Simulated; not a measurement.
# La4PdO7, PBE: a self-consistent calculation at fixed positions

Program: an electronic-structure code (development build), plane waves with its own PAW datasets. The cell is disordered. It was generated, and needn't be a real material.

## Input

Lengths are in Å, energies in eV and positions fractional. Keys for the starting density, mixing and convergence are left out.

```yaml
crystal:
  lattice:
    - [6.159733, -0.748791, -0.22201]
    - [-0.947526, 5.652512, -1.484252]
    - [0.319856, -0.064325, 5.819478]
  atoms:
    - { symbol: La, position: [0.298628, 4.5e-05, 0.436672] }
    - { symbol: La, position: [0.918854, 0.268068, 0.925897] }
    - { symbol: La, position: [0.39214, 0.600422, 0.717795] }
    - { symbol: La, position: [0.728634, 0.764038, 0.219131] }
    - { symbol: Pd, position: [0.372854, 0.106713, 0.964227] }
    - { symbol: O, position: [0.776552, 0.495632, 0.479976] }
    - { symbol: O, position: [0.790521, 0.831144, 0.66471] }
    - { symbol: O, position: [0.032464, 0.687856, 0.610364] }
    - { symbol: O, position: [0.976206, 0.849234, 0.881809] }
    - { symbol: O, position: [0.491131, 0.372216, 0.296673] }
    - { symbol: O, position: [0.107714, 0.722073, 0.042604] }
    - { symbol: O, position: [0.99948, 0.188342, 0.329455] }
kpoints:
  mp_grid: { grid: [3, 4, 3], shift: [0.5, 0.0, 0.5] }
magnetization:
  spin_polarized: false
scf:
  occupations: { method: fermi_dirac }
  lower_state_search: "off"
hamiltonian:
  pseudopotentials: { kind: paw }
  xc: pbe
basis:
  ecutwfc: 420
```

## Result

- Free energy: -35938.6810 eV per cell, -2994.8901 eV per atom (its zero depends on the PAW datasets)
- Energy extrapolated to zero smearing: -35938.5543 eV per cell
- Valence electrons: 104
- k-points at the start of the run: 19
- Spin: not polarised

Electrons near each atom are the smooth valence density's integral over a sphere (radii in Å: La 1.40, Pd 1.40, O 0.95). The spheres may overlap, only waves up to 11 Å⁻¹ are summed, and the values aren't ionic charges.

| Atom | Electrons |
|---|---|
| La 1 | 8.30 |
| La 2 | 8.17 |
| La 3 | 8.29 |
| La 4 | 8.28 |
| Pd 5 | 17.30 |
| O 6 | 5.41 |
| O 7 | 5.60 |
| O 8 | 5.53 |
| O 9 | 5.55 |
| O 10 | 5.55 |
| O 11 | 5.60 |
| O 12 | 5.50 |

Long-wave Fourier components of the smooth valence density, as its integral over the cell times exp(-iG·r), in electrons:

| h k l | d, Å | Re | Im |
|---|---|---|---|
| 1 0 0 | 5.978 | 3.67 | -5.60 |
| 0 0 1 | 5.604 | 7.53 | 3.53 |
| 0 1 0 | 5.490 | 9.24 | 5.16 |
| 1 -1 0 | 4.728 | 7.69 | -21.7 |
| 0 1 -1 | 4.603 | 21.5 | -8.27 |
| 1 0 -1 | 4.206 | -5.11 | -12.7 |
| 1 -1 1 | 4.014 | -6.88 | -9.47 |
| 1 0 1 | 3.980 | 2.23 | -5.66 |
| 1 1 0 | 3.590 | -8.06 | -0.46 |
| 0 1 1 | 3.474 | 2.97 | -5.78 |
| 1 1 -1 | 3.365 | 2.14 | 5.59 |
| 1 -1 -1 | 3.313 | -3.06 | -1.22 |
| 2 0 0 | 2.989 | 5.36 | 19.5 |
| 2 -1 0 | 2.985 | -16.0 | 17.4 |

This state isn't known to be the ground state.
